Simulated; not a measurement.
# Au4Se8Na4, r2SCAN: a self-consistent calculation at fixed positions

Program: an electronic-structure code (development build), plane waves with its own PAW datasets. The cell is a slab in vacuum. It was generated, and needn't be a real material.

## Input

Lengths are in Å, energies in eV and positions fractional. Keys for the starting density, mixing and convergence are left out.

```yaml
crystal:
  lattice:
    - [8.429832, 0.0, 0.0]
    - [-0.205394, -7.065077, 0.0]
    - [0.0, 0.0, 22.66269349]
  atoms:
    - { symbol: Au, position: [0.610268, 0.982332, 0.62493426] }
    - { symbol: Au, position: [0.11569, 0.711313, 0.47347163] }
    - { symbol: Au, position: [0.346675, 0.543729, 0.61112305] }
    - { symbol: Au, position: [0.842769, 0.122897, 0.47333471] }
    - { symbol: Se, position: [0.818808, 0.414713, 0.39737575] }
    - { symbol: Se, position: [0.330939, 0.53005, 0.40086227] }
    - { symbol: Se, position: [0.143549, 0.423122, 0.54741516] }
    - { symbol: Se, position: [0.649204, 0.276473, 0.53940741] }
    - { symbol: Na, position: [0.349194, 0.181373, 0.46834335] }
    - { symbol: Na, position: [0.853273, 0.523962, 0.61956518] }
    - { symbol: Na, position: [0.629968, 0.607788, 0.47160459] }
    - { symbol: Na, position: [0.10373, 0.06065, 0.61040267] }
    - { symbol: Se, position: [0.566856, 0.973541, 0.37506574] }
    - { symbol: Se, position: [0.076944, 0.010477, 0.41841498] }
    - { symbol: Se, position: [0.419071, 0.862474, 0.55464655] }
    - { symbol: Se, position: [0.905187, 0.82931, 0.53323702] }
kpoints:
  mp_grid: { grid: [2, 3, 1], shift: [0.0, 0.0, 0.0] }
magnetization:
  spin_polarized: false
scf:
  occupations: { method: fermi_dirac }
  lower_state_search: "off"
hamiltonian:
  pseudopotentials: { kind: paw }
  xc: r2scan
efield:
  axis: 3
  dipole_correction: true
  amplitude: 0.248
basis:
  ecutwfc: 500
```

## Result

- Free energy: -102433.0782 eV per cell, -6402.0674 eV per atom (its zero depends on the PAW datasets)
- Energy extrapolated to zero smearing: -102432.8900 eV per cell
- Valence electrons: 240
- k-points at the start of the run: 4
- Spin: not polarised

Electrons near each atom are the smooth valence density's integral over a sphere (radii in Å: Au 1.40, Se 1.40, Na 1.40). The spheres may overlap, only waves up to 11 Å⁻¹ are summed, and the values aren't ionic charges.

| Atom | Electrons |
|---|---|
| Au 1 | 17.73 |
| Au 2 | 17.83 |
| Au 3 | 17.79 |
| Au 4 | 17.85 |
| Se 5 | 14.71 |
| Se 6 | 14.70 |
| Se 7 | 15.06 |
| Se 8 | 14.95 |
| Na 9 | 8.27 |
| Na 10 | 8.16 |
| Na 11 | 8.29 |
| Na 12 | 8.15 |
| Se 13 | 14.56 |
| Se 14 | 14.96 |
| Se 15 | 14.97 |
| Se 16 | 15.11 |

Long-wave Fourier components of the smooth valence density, as the integral over the cell of the density times exp(-iG·r), in electrons:

| h k l | d, Å | Re | Im |
|---|---|---|---|
| 0 0 1 | 22.663 | -208 | 6.59 |
| 0 0 2 | 11.331 | 126 | -8.79 |
| 1 0 0 | 8.426 | -1.72 | 1.72 |
| 1 0 1 | 7.898 | -1.47 | -8.38 |
| 1 0 -1 | 7.898 | -7.52 | 7.47 |
| 0 0 3 | 7.554 | -34.8 | 5.51 |
| 0 1 0 | 7.065 | 8.43 | 6.63 |
| 1 0 2 | 6.762 | 13.8 | 12.4 |
| 1 0 -2 | 6.762 | 23.1 | -15.7 |
| 0 1 1 | 6.745 | -12.2 | -6.74 |
| 0 1 -1 | 6.745 | -1.04 | -4.19 |
| 0 1 2 | 5.995 | 11.7 | 5.08 |
| 0 1 -2 | 5.995 | -5.62 | 0.56 |
| 0 0 4 | 5.666 | -28.5 | 0.33 |

This state isn't known to be the ground state.
